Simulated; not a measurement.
# Tl4Pb2Hf2S8, r2SCAN: a self-consistent calculation at fixed positions

Program: an electronic-structure code (development build), plane waves with its own PAW datasets. The cell is a slab in vacuum. It was generated, and needn't be a real material.

## Input

Lengths are in Å, energies in eV and positions fractional. Keys for the starting density, mixing and convergence are left out.

```yaml
crystal:
  lattice:
    - [6.525707, 0.0, 0.0]
    - [2.427923, -8.208612, 0.0]
    - [0.0, 0.0, 24.59459205]
  atoms:
    - { symbol: Tl, position: [0.832495, 0.34625, 0.45170738] }
    - { symbol: Tl, position: [0.886828, 0.121965, 0.60226019] }
    - { symbol: Tl, position: [0.242023, 0.452212, 0.37511075] }
    - { symbol: Tl, position: [0.36833, 0.22322, 0.51644226] }
    - { symbol: Pb, position: [0.797959, 0.850266, 0.44611025] }
    - { symbol: Pb, position: [0.254222, 0.980255, 0.37129956] }
    - { symbol: Hf, position: [0.856528, 0.63706, 0.59732933] }
    - { symbol: Hf, position: [0.355458, 0.729486, 0.51628415] }
    - { symbol: S, position: [0.162226, 0.798969, 0.60700219] }
    - { symbol: S, position: [0.619906, 0.481249, 0.55115209] }
    - { symbol: S, position: [0.103903, 0.602655, 0.50366262] }
    - { symbol: S, position: [0.608664, 0.875053, 0.55452772] }
    - { symbol: S, position: [0.577307, 0.148578, 0.40109452] }
    - { symbol: S, position: [0.147138, 0.375311, 0.62870044] }
    - { symbol: S, position: [0.513464, 0.66095, 0.41835962] }
    - { symbol: S, position: [0.102868, 0.992386, 0.488464] }
kpoints:
  mp_grid: { grid: [3, 3, 1], shift: [0.0, 0.0, 0.0] }
magnetization:
  spin_polarized: false
scf:
  occupations: { method: fermi_dirac }
hamiltonian:
  pseudopotentials: { kind: paw }
  xc: r2scan
basis:
  ecutwfc: 500
efield:
  axis: 3
  dipole_correction: true
```

## Result

- Free energy: -108399.0168 eV per cell, -6774.9385 eV per atom (its zero depends on the PAW datasets)
- Energy extrapolated to zero smearing: -108398.9900 eV per cell
- Valence electrons: 180
- k-points at the start of the run: 5
- Spin: not polarised

Electrons near each atom are the smooth valence density's integral over a sphere (radii in Å: Tl 1.40, Pb 1.40, Hf 1.40, S 1.32). The spheres may overlap, only waves up to 11 Å⁻¹ are summed, and the values aren't ionic charges.

| Atom | Electrons |
|---|---|
| Tl 1 | 11.18 |
| Tl 2 | 11.16 |
| Tl 3 | 11.14 |
| Tl 4 | 11.18 |
| Pb 5 | 11.90 |
| Pb 6 | 11.79 |
| Hf 7 | 23.70 |
| Hf 8 | 24.21 |
| S 9 | 5.32 |
| S 10 | 5.41 |
| S 11 | 5.55 |
| S 12 | 5.46 |
| S 13 | 5.20 |
| S 14 | 5.15 |
| S 15 | 5.29 |
| S 16 | 5.35 |

Long-wave Fourier components of the smooth valence density, as its integral over the cell times exp(-iG·r), in electrons:

| h k l | d, Å | Re | Im |
|---|---|---|---|
| 0 0 1 | 24.595 | -156 | 4.27 |
| 0 0 2 | 12.297 | 95.3 | -9.64 |
| 0 1 0 | 8.209 | -8.90 | 29.4 |
| 0 0 3 | 8.198 | -28.7 | 14.9 |
| 0 1 1 | 7.786 | -1.75 | -36.9 |
| 0 1 -1 | 7.786 | 17.2 | -19.3 |
| 0 1 2 | 6.827 | 11.5 | 37.3 |
| 0 1 -2 | 6.827 | -20.6 | 10.6 |
| 1 0 0 | 6.258 | 6.76 | -8.30 |
| 0 0 4 | 6.149 | -15.6 | -16.7 |
| 1 0 1 | 6.064 | -18.6 | 19.9 |
| 1 0 -1 | 6.064 | 13.7 | -8.61 |
| 1 1 0 | 5.839 | -2.83 | -8.01 |
| 0 1 3 | 5.801 | -17.4 | -29.1 |

This state isn't known to be the ground state.
